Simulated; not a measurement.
# CeI2O2, r2SCAN +U: a self-consistent calculation at fixed positions

Program: an electronic-structure code (development build), plane waves with its own PAW datasets. The cell is a crystal's, with a point defect. It was generated, and needn't be a real material.

## Input

Lengths are in Å, energies in eV and positions fractional. Keys for the starting density, mixing and convergence are left out.

```yaml
crystal:
  lattice:
    - [4.0455, -0.00498, -0.031922]
    - [-0.00498, 4.121428, -0.009625]
    - [-0.076023, -0.022923, 9.661416]
  atoms:
    - { symbol: Ce, position: [0.231604, 0.261147, 0.624366], spin: 1.0 }
    - { symbol: I, position: [0.227622, 0.244425, 0.181644] }
    - { symbol: I, position: [0.732658, 0.752375, 0.815622] }
    - { symbol: O, position: [0.740386, 0.236109, 0.498577] }
    - { symbol: O, position: [0.252782, 0.74842, 0.500366] }
kpoints:
  mp_grid: { grid: [5, 5, 2], shift: [0.5, 0.0, 0.0] }
magnetization:
  spin_polarized: true
scf:
  occupations: { method: fermi_dirac }
hamiltonian:
  pseudopotentials: { kind: paw }
  xc: r2scan
  hubbard:
    projectors: all-electron-ortho-atomic
    sites: [{ species: Ce, l: f, u_eff: 6.22 }]
basis:
  ecutwfc: 500
```

## Result

- Free energy: -22782.3584 eV per cell, -4556.4717 eV per atom (its zero depends on the PAW datasets)
- Energy extrapolated to zero smearing: -22782.3083 eV per cell
- Valence electrons: 58
- k-points at the start of the run: 26
- Spin: collinear
- Total spin moment of the cell: about -2.0 μB

Electrons near each atom are the smooth valence density's integral over a sphere (radii in Å: Ce 1.40, I 1.40, O 0.95). The spheres may overlap, only waves up to 11 Å⁻¹ are summed, and the values aren't ionic charges. The spin moments are the program's own, from other spheres that don't overlap.

| Atom | Electrons | Spin moment, μB |
|---|---|---|
| Ce 1 | 9.28 | 0.89 |
| I 2 | 14.84 | -0.91 |
| I 3 | 15.13 | -0.15 |
| O 4 | 5.43 | -0.83 |
| O 5 | 5.42 | -0.87 |

Eigenvalues of the Hubbard occupation matrices (spin up; spin down):

- Ce 1 4f: 0.00 0.00 0.01 0.01 0.01 0.02 0.94; 0.01 0.01 0.01 0.01 0.01 0.01 0.01

Long-wave Fourier components of the smooth valence density, as its integral over the cell times exp(-iG·r), in electrons:

| h k l | d, Å | Re | Im |
|---|---|---|---|
| 0 0 1 | 9.660 | -6.24 | 7.50 |
| 0 0 2 | 4.830 | -7.16 | -7.96 |
| 0 1 0 | 4.121 | 0.56 | -6.67 |
| 1 0 0 | 4.045 | 0.73 | -6.51 |
| 0 1 -1 | 3.797 | 17.7 | 4.84 |
| 0 1 1 | 3.784 | -17.4 | 3.75 |
| 1 0 -1 | 3.752 | 17.2 | 6.46 |
| 1 0 1 | 3.710 | -17.0 | 2.04 |
| 0 0 3 | 3.220 | -25.8 | 2.90 |
| 0 1 -2 | 3.143 | 20.5 | -0.70 |
| 0 1 2 | 3.128 | -20.4 | -0.28 |
| 1 0 -2 | 3.126 | 19.9 | 2.01 |
| 1 0 2 | 3.077 | -20.6 | -3.01 |
| 1 -1 0 | 2.890 | 14.8 | 3.26 |

This state isn't known to be the ground state. An open f shell has many self-consistent states, and a run often ends in a higher one.
